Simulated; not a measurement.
# La2Se4Mo2O2, a composed functional: a self-consistent calculation at fixed positions

Program: an electronic-structure code (development build), plane waves with its own PAW datasets. The cell is a known structure type with other elements put in, at an estimated volume. It was generated, and needn't be a real material.

## Input

Lengths are in Å, energies in eV and positions fractional. Keys for the starting density, mixing and convergence are left out.

```yaml
crystal:
  lattice:
    - [0.0, 3.861723, 0.0]
    - [5.819815, -1.930861, 0.0]
    - [0.028056, 0.0, -8.384193]
  atoms:
    - { symbol: La, position: [0.23032, 0.46064, 0.80207] }
    - { symbol: La, position: [0.76968, 0.53936, 0.19793] }
    - { symbol: Se, position: [0.95307, 0.90614, 0.80056] }
    - { symbol: Se, position: [0.04693, 0.09386, 0.19944] }
    - { symbol: Se, position: [0.64068, 0.28136, 0.53517] }
    - { symbol: Se, position: [0.35932, 0.71864, 0.46483] }
    - { symbol: Mo, position: [0.5, 0.0, 0.0] }
    - { symbol: Mo, position: [0.0, 0.0, 0.5] }
    - { symbol: O, position: [0.6629, 0.3258, 0.9418] }
    - { symbol: O, position: [0.3371, 0.6742, 0.0582] }
kpoints:
  mp_grid: { grid: [3, 2, 1], shift: [0, 0, 0] }
magnetization:
  spin_polarized: false
scf:
  occupations: { method: fermi_dirac }
hamiltonian:
  pseudopotentials: { kind: paw }
  xc:
    exchange: pbe
    correlation: pbe
    exx: { coeff: 0.147, omega: 0.274 }
basis:
  ecutwfc: 420
```

## Result

The hybrid ran on the mesh above. Its free energy and density were then corrected to a 5×3×2 mesh, by adding the change that a PBE run showed between the two meshes.

- Free energy: -45444.5123 eV per cell, -4544.4512 eV per atom (its zero depends on the PAW datasets)
- Valence electrons: 126
- k-points at the start of the run: 4
- Spin: not polarised

Electrons near each atom are the smooth valence density's integral over a sphere (radii in Å: La 1.40, Se 1.40, Mo 1.40, O 0.95). The spheres may overlap, only waves up to 11 Å⁻¹ are summed, and the values aren't ionic charges.

| Atom | Electrons |
|---|---|
| La 1 | 8.21 |
| La 2 | 8.21 |
| Se 3 | 15.27 |
| Se 4 | 15.27 |
| Se 5 | 15.24 |
| Se 6 | 15.24 |
| Mo 7 | 12.95 |
| Mo 8 | 12.70 |
| O 9 | 5.78 |
| O 10 | 5.78 |

Long-wave Fourier components of the smooth valence density, as its integral over the cell times exp(-iG·r), in electrons:

| h k l | d, Å | Re | Im |
|---|---|---|---|
| 0 0 1 | 8.384 | -3.30 | 0.00 |
| 0 1 0 | 5.820 | 20.9 | 0.00 |
| 0 1 1 | 4.788 | 1.44 | 0.00 |
| 0 1 -1 | 4.773 | 5.03 | 0.00 |
| 0 0 2 | 4.192 | 20.6 | 0.00 |
| 1 0 0 | 3.665 | 4.06 | 0.00 |
| 1 -1 0 | 3.665 | 4.06 | 0.00 |
| 0 1 2 | 3.407 | -9.13 | 0.00 |
| 0 1 -2 | 3.396 | 12.0 | 0.00 |
| 1 0 1 | 3.360 | -4.31 | 0.00 |
| 1 -1 -1 | 3.360 | -4.31 | 0.00 |
| 1 0 -1 | 3.357 | 4.50 | 0.00 |
| 1 -1 1 | 3.357 | 4.50 | 0.00 |
| 0 2 0 | 2.910 | 5.01 | 0.00 |

This state isn't known to be the ground state.
